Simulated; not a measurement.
# Rh3Cr3Ge3, PBE +U: a self-consistent calculation at fixed positions

Program: an electronic-structure code (development build), plane waves with its own PAW datasets. The cell is a known structure type with other elements put in, then strained and with its atoms displaced. It was generated, and needn't be a real material.

## Input

Lengths are in Å, energies in eV and positions fractional. Keys for the starting density, mixing and convergence are left out.

```yaml
crystal:
  lattice:
    - [6.493225, 0.041354, 0.234503]
    - [-3.210798, 5.639155, -0.065426]
    - [0.136573, 0.034852, 3.622091]
  atoms:
    - { symbol: Rh, position: [0.272948, 0.008325, 0.055999] }
    - { symbol: Rh, position: [0.720917, 0.726817, 0.984286] }
    - { symbol: Rh, position: [0.991382, 0.256274, 0.003426] }
    - { symbol: Cr, position: [0.588127, 0.982036, 0.513629] }
    - { symbol: Cr, position: [0.394904, 0.414397, 0.505247] }
    - { symbol: Cr, position: [0.992133, 0.590065, 0.523961] }
    - { symbol: Ge, position: [0.005268, 0.002948, 0.491171] }
    - { symbol: Ge, position: [0.339243, 0.665933, 0.019438] }
    - { symbol: Ge, position: [0.655159, 0.326815, 0.990537] }
kpoints:
  mp_grid: { grid: [3, 3, 5], shift: [0.5, 0.5, 0.5] }
magnetization:
  spin_polarized: false
scf:
  occupations: { method: fermi_dirac }
  lower_state_search: "off"
hamiltonian:
  pseudopotentials: { kind: paw }
  xc: pbe
  hubbard:
    projectors: all-electron-ortho-atomic
    sites:
      - { species: Cr, l: d, u_eff: 4.24 }
      - { species: Rh, l: d, u_eff: 0.63 }
basis:
  ecutwfc: 420
```

## Result

- Free energy: -42212.1601 eV per cell, -4690.2400 eV per atom (its zero depends on the PAW datasets)
- Energy extrapolated to zero smearing: -42212.0607 eV per cell
- Valence electrons: 135
- k-points at the start of the run: 23
- Spin: not polarised

Electrons near each atom are the smooth valence density's integral over a sphere (radii in Å: Rh 1.40, Cr 1.40, Ge 1.40). The spheres may overlap, only waves up to 11 Å⁻¹ are summed, and the values aren't ionic charges.

| Atom | Electrons |
|---|---|
| Rh 1 | 16.60 |
| Rh 2 | 16.57 |
| Rh 3 | 16.49 |
| Cr 4 | 13.25 |
| Cr 5 | 13.28 |
| Cr 6 | 13.19 |
| Ge 7 | 13.61 |
| Ge 8 | 13.54 |
| Ge 9 | 13.48 |

Eigenvalues of the Hubbard occupation matrices (for one spin):

- Rh 1 4d: 0.81 0.83 0.86 0.86 0.87
- Rh 2 4d: 0.82 0.83 0.84 0.85 0.87
- Rh 3 4d: 0.81 0.84 0.84 0.86 0.86
- Cr 4 3d: 0.08 0.11 0.70 0.79 0.86
- Cr 5 3d: 0.09 0.12 0.62 0.81 0.88
- Cr 6 3d: 0.08 0.10 0.73 0.77 0.86

Long-wave Fourier components of the smooth valence density, as its integral over the cell times exp(-iG·r), in electrons:

| h k l | d, Å | Re | Im |
|---|---|---|---|
| 0 1 0 | 5.659 | 3.72 | 0.26 |
| 1 0 0 | 5.652 | 0.91 | -0.41 |
| 1 -1 0 | 5.595 | 5.32 | 2.43 |
| 0 0 1 | 3.614 | 15.3 | -1.74 |
| 1 1 0 | 3.277 | 3.36 | -7.99 |
| 1 -2 0 | 3.244 | 4.94 | -4.86 |
| 2 -1 0 | 3.240 | 3.48 | 2.65 |
| 1 0 1 | 3.151 | -13.6 | 2.10 |
| 1 -1 1 | 3.114 | -6.09 | -0.71 |
| 0 1 1 | 3.071 | -4.98 | -6.88 |
| 0 1 -1 | 3.021 | -3.67 | 2.75 |
| 1 -1 -1 | 2.963 | -2.66 | -0.06 |
| 1 0 -1 | 2.949 | -0.34 | 1.28 |
| 0 2 0 | 2.829 | 6.44 | -2.25 |

This state isn't known to be the ground state.
